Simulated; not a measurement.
# SnB2O6Mg, a composed functional: a self-consistent calculation at fixed positions

Program: an electronic-structure code (development build), plane waves with its own PAW datasets. The cell matches entry 1510753 of the Crystallography Open Database, at 0.985 times its volume per atom.

## Input

Lengths are in Å, energies in eV and positions fractional. Keys for the starting density, mixing and convergence are left out.

```yaml
crystal:
  lattice:
    - [2.34144, 4.055492, 0.0]
    - [-2.34144, 4.055492, 0.0]
    - [-2.34144, 1.351827, 4.951169]
  atoms:
    - { symbol: Sn, position: [0.5, 0.0, 0.5] }
    - { symbol: B, position: [0.27, 0.46, 0.81] }
    - { symbol: B, position: [0.73, 0.54, 0.19] }
    - { symbol: O, position: [0.524, 0.243, 0.735] }
    - { symbol: O, position: [0.233, 0.789, 0.735] }
    - { symbol: O, position: [0.978, 0.498, 0.735] }
    - { symbol: O, position: [0.476, 0.757, 0.265] }
    - { symbol: O, position: [0.767, 0.211, 0.265] }
    - { symbol: O, position: [0.022, 0.502, 0.265] }
    - { symbol: Mg, position: [0.0, 0.0, 0.0] }
kpoints:
  mp_grid: { grid: [5, 5, 4], shift: [0.0, 0.5, 0.0] }
magnetization:
  spin_polarized: false
scf:
  occupations: { method: fermi_dirac }
  lower_state_search: "off"
hamiltonian:
  pseudopotentials: { kind: paw }
  xc: { exchange: { b88: 0.84, rpw86: 0.16 }, correlation: vwn5 }
basis:
  ecutwfc: 420
```

## Result

- Free energy: -11836.2970 eV per cell, -1183.6297 eV per atom (its zero depends on the PAW datasets)
- Energy extrapolated to zero smearing: -11836.2970 eV per cell
- Valence electrons: 66
- k-points at the start of the run: 51
- Spin: not polarised

Electrons near each atom are the smooth valence density's integral over a sphere (radii in Å: Sn 1.40, B 1.15, O 0.95, Mg 1.40). The spheres may overlap, only waves up to 11 Å⁻¹ are summed, and the values aren't ionic charges.

| Atom | Electrons |
|---|---|
| Sn 1 | 12.41 |
| B 2 | 5.94 |
| B 3 | 5.94 |
| O 4 | 5.99 |
| O 5 | 5.99 |
| O 6 | 5.99 |
| O 7 | 5.99 |
| O 8 | 5.99 |
| O 9 | 5.99 |
| Mg 10 | 9.41 |

Long-wave Fourier components of the smooth valence density, as its integral over the cell times exp(-iG·r), in electrons:

| h k l | d, Å | Re | Im |
|---|---|---|---|
| 0 0 1 | 4.951 | -4.10 | 0.00 |
| 0 1 1 | 3.912 | -0.99 | 0.00 |
| 1 1 0 | 3.912 | -0.99 | 0.00 |
| 1 0 0 | 3.912 | -0.99 | 0.00 |
| 0 1 0 | 3.559 | 6.72 | 0.00 |
| 1 1 1 | 3.559 | 6.72 | 0.00 |
| 1 0 -1 | 3.559 | 6.72 | 0.00 |
| 0 1 2 | 2.739 | 22.0 | 0.00 |
| 1 0 1 | 2.739 | 22.0 | 0.00 |
| 1 1 -1 | 2.739 | 22.0 | 0.00 |
| 0 0 2 | 2.476 | -11.5 | 0.00 |
| 0 1 -1 | 2.397 | -0.84 | 0.00 |
| 1 0 -2 | 2.397 | -0.84 | 0.00 |
| 1 1 2 | 2.397 | -0.84 | 0.00 |

This state isn't known to be the ground state.
